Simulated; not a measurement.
# K4Ag2Sb2, r2SCAN: a self-consistent calculation at fixed positions

Program: an electronic-structure code (development build), plane waves with its own PAW datasets. The cell is strained, with displaced atoms. It was generated, and needn't be a real material.

## Input

Lengths are in Å, energies in eV and positions fractional. Keys for the starting density, mixing and convergence are left out.

```yaml
crystal:
  lattice:
    - [5.209929, 3.95075, -0.064783]
    - [5.432285, -4.230774, 0.005471]
    - [0.035678, 0.05322, -6.108145]
  atoms:
    - { symbol: K, position: [0.674754, 0.980267, 0.754267] }
    - { symbol: K, position: [0.318605, 0.020207, 0.26188] }
    - { symbol: K, position: [0.974353, 0.675128, 0.23839] }
    - { symbol: K, position: [0.025315, 0.319212, 0.742085] }
    - { symbol: Ag, position: [0.492527, 0.505933, 0.99402] }
    - { symbol: Ag, position: [0.492428, 0.499157, 0.49889] }
    - { symbol: Sb, position: [0.226949, 0.773069, 0.737048] }
    - { symbol: Sb, position: [0.75865, 0.239718, 0.253647] }
kpoints:
  mp_grid: { grid: [3, 3, 3], shift: [0.0, 0.5, 0.5] }
magnetization:
  spin_polarized: false
scf:
  occupations: { method: fermi_dirac }
  lower_state_search: "off"
hamiltonian:
  pseudopotentials: { kind: paw }
  xc: r2scan
basis:
  ecutwfc: 500
```

## Result

- Free energy: -34380.0019 eV per cell, -4297.5002 eV per atom (its zero depends on the PAW datasets)
- Energy extrapolated to zero smearing: -34380.0019 eV per cell
- Valence electrons: 104
- k-points at the start of the run: 14
- Spin: not polarised

Electrons near each atom are the smooth valence density's integral over a sphere (radii in Å: K 1.40, Ag 1.40, Sb 1.40). The spheres may overlap, only waves up to 11 Å⁻¹ are summed, and the values aren't ionic charges.

| Atom | Electrons |
|---|---|
| K 1 | 7.84 |
| K 2 | 7.84 |
| K 3 | 7.84 |
| K 4 | 7.84 |
| Ag 5 | 18.07 |
| Ag 6 | 18.14 |
| Sb 7 | 13.22 |
| Sb 8 | 13.22 |

Long-wave Fourier components of the smooth valence density, as the integral over the cell of the density times exp(-iG·r), in electrons:

| h k l | d, Å | Re | Im |
|---|---|---|---|
| 0 1 0 | 6.653 | -23.4 | 0.30 |
| 1 0 0 | 6.317 | -23.4 | -1.63 |
| 0 0 1 | 6.107 | -1.56 | 0.51 |
| 1 1 0 | 5.315 | 42.3 | 0.86 |
| 0 1 -1 | 4.515 | 12.6 | 0.12 |
| 0 1 1 | 4.484 | -13.6 | 1.48 |
| 1 0 1 | 4.437 | 13.6 | 1.73 |
| 1 0 -1 | 4.346 | -13.1 | 1.08 |
| 1 -1 0 | 4.086 | 0.56 | 0.00 |
| 1 1 1 | 4.034 | -1.20 | 0.91 |
| 1 1 -1 | 3.986 | -0.92 | 0.10 |
| 1 -1 1 | 3.424 | -16.3 | 1.40 |
| 1 -1 -1 | 3.368 | 18.0 | -0.06 |
| 0 2 0 | 3.327 | 12.1 | 0.38 |

This state isn't known to be the ground state.
